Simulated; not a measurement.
# PtGdSe2Na2Cu2, PBE +U: a self-consistent calculation at fixed positions

Program: an electronic-structure code (development build), plane waves with its own PAW datasets. The cell is a stack of two films. It was generated, and needn't be a real material.

## Input

Lengths are in Å, energies in eV and positions fractional. Keys for the starting density, mixing and convergence are left out.

```yaml
crystal:
  lattice:
    - [3.764948, 0.002421, 0.003115]
    - [0.002884, 4.480757, 0.003754]
    - [0.008372, 0.008472, 10.116717]
  atoms:
    - { symbol: Pt, position: [0.031089, 0.936666, 0.137877] }
    - { symbol: Gd, position: [0.52, 0.36201, 0.118887] }
    - { symbol: Se, position: [0.546143, 0.0897, 0.366564] }
    - { symbol: Se, position: [0.004978, 0.634021, 0.729629] }
    - { symbol: Na, position: [0.541702, 0.043858, 0.657236] }
    - { symbol: Na, position: [0.047836, 0.557619, 0.475506] }
    - { symbol: Cu, position: [0.958421, 0.135376, 0.871193] }
    - { symbol: Cu, position: [0.581951, 0.58787, 0.887323] }
kpoints:
  mp_grid: { grid: [5, 4, 2], shift: [0.5, 0.0, 0.5] }
magnetization:
  spin_polarized: true
scf:
  occupations: { method: methfessel_paxton, width: 0.1106 }
hamiltonian:
  pseudopotentials: { kind: paw }
  xc: pbe
  hubbard:
    projectors: all-electron-ortho-atomic
    sites:
      - { species: Cu, l: d, u_eff: 5.5 }
      - { species: Gd, l: f, u_eff: 2.04 }
basis:
  ecutwfc: 420
```

## Result

- Free energy: -49018.4007 eV per cell, -6127.3001 eV per atom (its zero depends on the PAW datasets)
- Energy extrapolated to zero smearing: -49018.4012 eV per cell
- Valence electrons: 124
- k-points at the start of the run: 20
- Spin: collinear
- Total spin moment of the cell: about 7.2 μB

Electrons near each atom are the smooth valence density's integral over a sphere (radii in Å: Pt 1.40, Gd 1.40, Se 1.40, Na 1.40, Cu 1.40). The spheres may overlap, only waves up to 11 Å⁻¹ are summed, and the values aren't ionic charges. The spin moments are the program's own, from other spheres that don't overlap.

| Atom | Electrons | Spin moment, μB |
|---|---|---|
| Pt 1 | 16.93 | -0.01 |
| Gd 2 | 15.85 | 6.92 |
| Se 3 | 14.98 | -0.02 |
| Se 4 | 15.21 | 0.01 |
| Na 5 | 8.39 | 0.00 |
| Na 6 | 8.34 | 0.00 |
| Cu 7 | 18.36 | 0.01 |
| Cu 8 | 18.60 | 0.02 |

Long-wave Fourier components of the smooth valence density, as its integral over the cell times exp(-iG·r), in electrons:

| h k l | d, Å | Re | Im |
|---|---|---|---|
| 0 0 1 | 10.117 | 24.8 | 10.5 |
| 0 0 2 | 5.058 | -9.82 | 10.6 |
| 0 1 0 | 4.481 | 3.91 | -5.22 |
| 0 1 1 | 4.099 | -16.3 | -18.7 |
| 0 1 -1 | 4.094 | 7.66 | 10.9 |
| 1 0 0 | 3.765 | 2.46 | 13.9 |
| 1 0 1 | 3.530 | -5.03 | 21.4 |
| 1 0 -1 | 3.527 | 10.4 | -7.49 |
| 0 0 3 | 3.372 | -22.3 | -11.8 |
| 0 1 2 | 3.357 | -1.60 | -6.95 |
| 0 1 -2 | 3.351 | -12.6 | -1.55 |
| 1 0 2 | 3.023 | -18.7 | -5.30 |
| 1 0 -2 | 3.018 | 6.79 | 2.95 |
| 1 1 0 | 2.884 | 11.9 | 11.9 |

This state isn't known to be the ground state.
